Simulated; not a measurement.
# Ba2B2O6Co, PBE +U: a self-consistent calculation at fixed positions

Program: an electronic-structure code (development build), plane waves with its own PAW datasets. The cell is a known structure type with other elements put in, then strained and with its atoms displaced. It was generated, and needn't be a real material.

## Input

Lengths are in Å, energies in eV and positions fractional. Keys for the starting density, mixing and convergence are left out.

```yaml
crystal:
  lattice:
    - [2.602895, 4.490613, 0.190203]
    - [-2.790964, 4.599194, 0.135695]
    - [0.118867, -2.836014, 5.400801]
  atoms:
    - { symbol: Ba, position: [0.226417, 0.226078, 0.679557] }
    - { symbol: Ba, position: [0.775724, 0.783367, 0.319821] }
    - { symbol: B, position: [0.398674, 0.425755, 0.237194] }
    - { symbol: B, position: [0.597113, 0.600748, 0.778423] }
    - { symbol: O, position: [0.285087, 0.696234, 0.226718] }
    - { symbol: O, position: [0.267537, 0.258748, 0.230614] }
    - { symbol: O, position: [0.704488, 0.25466, 0.228501] }
    - { symbol: O, position: [0.731717, 0.281757, 0.775864] }
    - { symbol: O, position: [0.312474, 0.727361, 0.769995] }
    - { symbol: O, position: [0.741555, 0.743172, 0.786329] }
    - { symbol: Co, position: [0.008812, 0.993351, 0.998654], spin: 3.0 }
kpoints:
  mp_grid: { grid: [4, 4, 4], shift: [0.5, 0.5, 0.0] }
magnetization:
  spin_polarized: true
scf:
  occupations: { method: gaussian, width: 0.0631 }
hamiltonian:
  pseudopotentials: { kind: paw }
  xc: pbe
  hubbard:
    sites: [{ species: Co, l: d, u_eff: 4.34 }]
    projectors: all-electron-ortho-atomic
basis:
  ecutwfc: 420
```

## Result

- Free energy: -20750.5253 eV per cell, -1886.4114 eV per atom (its zero depends on the PAW datasets)
- Energy extrapolated to zero smearing: -20750.5253 eV per cell
- Valence electrons: 79
- k-points at the start of the run: 32
- Spin: collinear
- Total spin moment of the cell: about 3.0 μB

Electrons near each atom are the smooth valence density's integral over a sphere (radii in Å: Ba 1.40, B 1.15, O 0.95, Co 1.39). The spheres may overlap, only waves up to 11 Å⁻¹ are summed, and the values aren't ionic charges. The spin moments are the program's own, from other spheres that don't overlap.

| Atom | Electrons | Spin moment, μB |
|---|---|---|
| Ba 1 | 7.43 | 0.00 |
| Ba 2 | 7.43 | 0.00 |
| B 3 | 5.76 | 0.01 |
| B 4 | 5.81 | 0.01 |
| O 5 | 5.96 | 0.02 |
| O 6 | 5.90 | 0.02 |
| O 7 | 5.86 | 0.03 |
| O 8 | 5.79 | 0.03 |
| O 9 | 5.97 | 0.02 |
| O 10 | 5.96 | 0.02 |
| Co 11 | 16.30 | 2.61 |

Eigenvalues of the Hubbard occupation matrices (spin up; spin down):

- Co 11 3d: 0.99 0.99 1.00 1.00 1.00; 0.05 0.10 0.11 0.99 0.99

Long-wave Fourier components of the smooth valence density, as its integral over the cell times exp(-iG·r), in electrons:

| h k l | d, Å | Re | Im |
|---|---|---|---|
| 0 0 1 | 5.498 | 14.9 | -0.04 |
| 0 1 0 | 4.559 | 9.05 | 0.46 |
| 1 0 0 | 4.449 | 6.88 | -0.48 |
| 1 1 -1 | 4.293 | 8.35 | -0.37 |
| 1 1 0 | 4.098 | 15.5 | 0.65 |
| 0 1 -1 | 4.066 | 15.2 | 0.94 |
| 1 0 -1 | 3.894 | 15.2 | -0.29 |
| 1 0 1 | 3.143 | 6.84 | 0.35 |
| 0 1 1 | 3.133 | 7.06 | 1.21 |
| 1 1 -2 | 2.947 | 6.73 | -0.27 |
| 1 1 1 | 2.763 | 23.1 | -0.37 |
| 0 0 2 | 2.749 | -18.4 | 1.31 |
| 1 -1 0 | 2.695 | 12.2 | 0.81 |
| 1 2 -1 | 2.684 | 11.3 | -0.79 |

This state isn't known to be the ground state.
